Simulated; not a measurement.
# Ca4Ga4Pt4, r2SCAN: a self-consistent calculation at fixed positions

Program: an electronic-structure code (development build), plane waves with its own PAW datasets. The cell is strained, with displaced atoms. It was generated, and needn't be a real material.

## Input

Lengths are in Å, energies in eV and positions fractional. Keys for the starting density, mixing and convergence are left out.

```yaml
crystal:
  lattice:
    - [7.598997, 0.112127, -0.094663]
    - [0.069127, 4.484859, -0.061644]
    - [-0.100079, -0.10571, 7.666713]
  atoms:
    - { symbol: Ca, position: [0.013383, 0.24409, 0.698] }
    - { symbol: Ca, position: [0.496437, 0.747863, 0.211738] }
    - { symbol: Ca, position: [0.525233, 0.253496, 0.79499] }
    - { symbol: Ca, position: [0.984828, 0.762523, 0.295016] }
    - { symbol: Ga, position: [0.170354, 0.227904, 0.067078] }
    - { symbol: Ga, position: [0.325663, 0.753241, 0.577996] }
    - { symbol: Ga, position: [0.658662, 0.221056, 0.450313] }
    - { symbol: Ga, position: [0.827661, 0.754981, 0.929908] }
    - { symbol: Pt, position: [0.287643, 0.220827, 0.413438] }
    - { symbol: Pt, position: [0.204998, 0.741508, 0.920537] }
    - { symbol: Pt, position: [0.791596, 0.222917, 0.113052] }
    - { symbol: Pt, position: [0.702382, 0.765619, 0.621081] }
kpoints:
  mp_grid: { grid: [3, 4, 3], shift: [0.0, 0.5, 0.5] }
magnetization:
  spin_polarized: false
scf:
  occupations: { method: fermi_dirac }
  lower_state_search: "off"
hamiltonian:
  pseudopotentials: { kind: paw }
  xc: r2scan
basis:
  ecutwfc: 500
```

## Result

- Free energy: -72605.7288 eV per cell, -6050.4774 eV per atom (its zero depends on the PAW datasets)
- Energy extrapolated to zero smearing: -72605.6101 eV per cell
- Valence electrons: 164
- k-points at the start of the run: 18
- Spin: not polarised

Electrons near each atom are the smooth valence density's integral over a sphere (radii in Å: Ca 1.40, Ga 1.40, Pt 1.40). The spheres may overlap, only waves up to 11 Å⁻¹ are summed, and the values aren't ionic charges.

| Atom | Electrons |
|---|---|
| Ca 1 | 8.41 |
| Ca 2 | 8.41 |
| Ca 3 | 8.47 |
| Ca 4 | 8.43 |
| Ga 5 | 12.09 |
| Ga 6 | 12.04 |
| Ga 7 | 12.09 |
| Ga 8 | 12.10 |
| Pt 9 | 17.00 |
| Pt 10 | 17.01 |
| Pt 11 | 16.98 |
| Pt 12 | 17.08 |

Long-wave Fourier components of the smooth valence density, as the integral over the cell of the density times exp(-iG·r), in electrons:

| h k l | d, Å | Re | Im |
|---|---|---|---|
| 0 0 1 | 7.663 | -0.01 | 1.97 |
| 1 0 0 | 7.595 | -0.46 | 0.60 |
| 1 0 -1 | 5.463 | 26.5 | 2.84 |
| 1 0 1 | 5.328 | 22.8 | -1.67 |
| 0 1 0 | 4.482 | 10.3 | 0.60 |
| 0 1 -1 | 3.915 | 18.8 | 7.39 |
| 1 1 0 | 3.911 | -0.11 | 2.30 |
| 0 0 2 | 3.831 | 20.5 | -5.71 |
| 0 1 1 | 3.824 | -23.8 | 0.49 |
| 1 -1 0 | 3.811 | 0.46 | 2.04 |
| 2 0 0 | 3.797 | -40.3 | -4.69 |
| 1 1 -1 | 3.536 | 11.3 | 3.57 |
| 1 0 -2 | 3.455 | -17.1 | -9.40 |
| 2 0 -1 | 3.437 | -7.67 | 1.32 |

This state isn't known to be the ground state.
